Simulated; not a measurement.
# Au2Ni2, PBE: a self-consistent calculation at fixed positions

Program: an electronic-structure code (development build), plane waves with its own PAW datasets. The cell is a known structure type with other elements put in, at an estimated volume, with no exact symmetry. It was generated, and needn't be a real material.

## Input

Lengths are in Å, energies in eV and positions fractional. Keys for the starting density, mixing and convergence are left out.

```yaml
crystal:
  lattice:
    - [3.111958, -0.025253, 0.01813]
    - [-0.050506, 6.278266, -0.116384]
    - [0.01813, -0.058192, 3.105563]
  atoms:
    - { symbol: Au, position: [0.991364, 0.002156, 0.021917] }
    - { symbol: Ni, position: [0.506905, 0.23185, 0.5021], spin: 1.82, spin_axis: [0.81234, -0.58168, -0.04194] }
    - { symbol: Au, position: [0.991364, 0.502156, 0.021917] }
    - { symbol: Ni, position: [0.506905, 0.73185, 0.5021], spin: 1.82, spin_axis: [-0.20006, 0.52033, 0.8302] }
kpoints:
  mp_grid: { grid: [6, 3, 6], shift: [0.5, 0.0, 0.5] }
magnetization:
  noncollinear: true
  spin_orbit: false
scf:
  occupations: { method: fermi_dirac, width: 0.1083 }
hamiltonian:
  pseudopotentials: { kind: paw }
  xc: pbe
basis:
  ecutwfc: 420
```

## Result

The moments were held by a constraint that the input above leaves out: spin_locking {"lock_directions": true}.

- Free energy: -37977.5668 eV per cell, -9494.3917 eV per atom (its zero depends on the PAW datasets)
- Energy extrapolated to zero smearing: -37977.4649 eV per cell
- Valence electrons: 74
- k-points at the start of the run: 54
- Spin: spinor wavefunctions
- Total spin moment of the cell: about (0.0, 0.0, 0.0) μB

Electrons near each atom are the smooth valence density's integral over a sphere (radii in Å: Au 1.40, Ni 1.38). The spheres may overlap, only waves up to 11 Å⁻¹ are summed, and the values aren't ionic charges. The spin moments are the program's own, under a smooth weight round each atom that overlaps its neighbours', so an atom can show some of a neighbour's spin and they needn't add up to the total.

| Atom | Electrons | Spin moment (x, y, z), μB |
|---|---|---|
| Au 1 | 17.86 | 0.00, 0.00, 0.00 |
| Ni 2 | 17.53 | 0.01, -0.01, 0.00 |
| Au 3 | 17.86 | 0.00, 0.00, 0.00 |
| Ni 4 | 17.53 | 0.00, 0.01, 0.01 |

Long-wave Fourier components of the smooth valence density, as its integral over the cell times exp(-iG·r), in electrons:

| h k l | d, Å | Re | Im |
|---|---|---|---|
| 0 2 0 | 3.137 | -2.76 | -6.97 |
| 1 0 0 | 3.111 | -3.53 | 2.52 |
| 0 0 1 | 3.104 | -3.77 | -2.96 |
| 0 2 -1 | 2.249 | 39.0 | 7.34 |
| 1 -2 0 | 2.227 | 38.5 | -4.76 |
| 1 0 1 | 2.210 | 39.0 | -2.65 |
| 1 2 0 | 2.192 | 38.4 | 4.58 |
| 1 0 -1 | 2.185 | 38.3 | 2.41 |
| 0 2 1 | 2.167 | 37.6 | 2.15 |
| 1 -2 1 | 1.840 | -6.67 | 4.81 |
| 1 2 -1 | 1.806 | -7.32 | -1.86 |
| 1 -2 -1 | 1.781 | -7.24 | 7.30 |
| 1 2 1 | 1.775 | -7.41 | -4.47 |
| 0 4 0 | 1.569 | 23.4 | 6.87 |
